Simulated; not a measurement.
# AuCrS2, B3LYP: a self-consistent calculation at fixed positions

Program: an electronic-structure code (development build), plane waves with its own PAW datasets. The cell is strained, with displaced atoms. It was generated, and needn't be a real material.

## Input

Lengths are in Å, energies in eV and positions fractional. Keys for the starting density, mixing and convergence are left out.

```yaml
crystal:
  lattice:
    - [1.711425, 3.056164, -0.039192]
    - [-1.695018, 3.046692, -0.045571]
    - [-1.687381, 0.911861, 7.19729]
  atoms:
    - { symbol: Au, position: [0.856305, 0.341635, 0.479312] }
    - { symbol: Cr, position: [0.403578, 0.25087, 0.01415] }
    - { symbol: S, position: [0.902097, 0.137309, 0.795014] }
    - { symbol: S, position: [0.721595, 0.564774, 0.174283] }
kpoints:
  mp_grid: { grid: [4, 4, 2], shift: [0, 0, 0] }
magnetization:
  spin_polarized: false
scf:
  occupations: { method: fermi_dirac }
hamiltonian:
  pseudopotentials: { kind: paw }
  xc: b3lyp
basis:
  ecutwfc: 420
```

## Result

The hybrid ran on the mesh above. Its free energy and density were then corrected to a 6×6×3 mesh, by adding the change that a BLYP run showed between the two meshes.

- Free energy: -18360.2599 eV per cell, -4590.0650 eV per atom (its zero depends on the PAW datasets)
- Valence electrons: 45
- k-points at the start of the run: 20
- Spin: not polarised

Electrons near each atom are the smooth valence density's integral over a sphere (radii in Å: Au 1.40, Cr 1.40, S 1.32). The spheres may overlap, only waves up to 11 Å⁻¹ are summed, and the values aren't ionic charges.

| Atom | Electrons |
|---|---|
| Au 1 | 18.02 |
| Cr 2 | 13.58 |
| S 3 | 5.44 |
| S 4 | 5.80 |

Long-wave Fourier components of the smooth valence density, as its integral over the cell times exp(-iG·r), in electrons:

| h k l | d, Å | Re | Im |
|---|---|---|---|
| 0 0 1 | 7.213 | -0.56 | -3.00 |
| 0 0 2 | 3.606 | 18.4 | 0.72 |
| 1 1 0 | 3.032 | 0.42 | -6.61 |
| 1 0 0 | 2.949 | 1.03 | 7.77 |
| 0 1 1 | 2.933 | 6.22 | 4.69 |
| 1 1 1 | 2.915 | -10.6 | 19.7 |
| 1 0 -1 | 2.882 | -15.6 | -14.5 |
| 0 1 0 | 2.874 | -6.77 | -19.4 |
| 1 1 -1 | 2.689 | -5.89 | 13.5 |
| 1 0 1 | 2.600 | -11.6 | -9.75 |
| 0 1 2 | 2.583 | -3.20 | -14.9 |
| 1 0 -2 | 2.467 | 0.01 | -2.86 |
| 0 1 -1 | 2.467 | 4.69 | -3.22 |
| 1 1 2 | 2.461 | -0.21 | 1.85 |

This state isn't known to be the ground state.
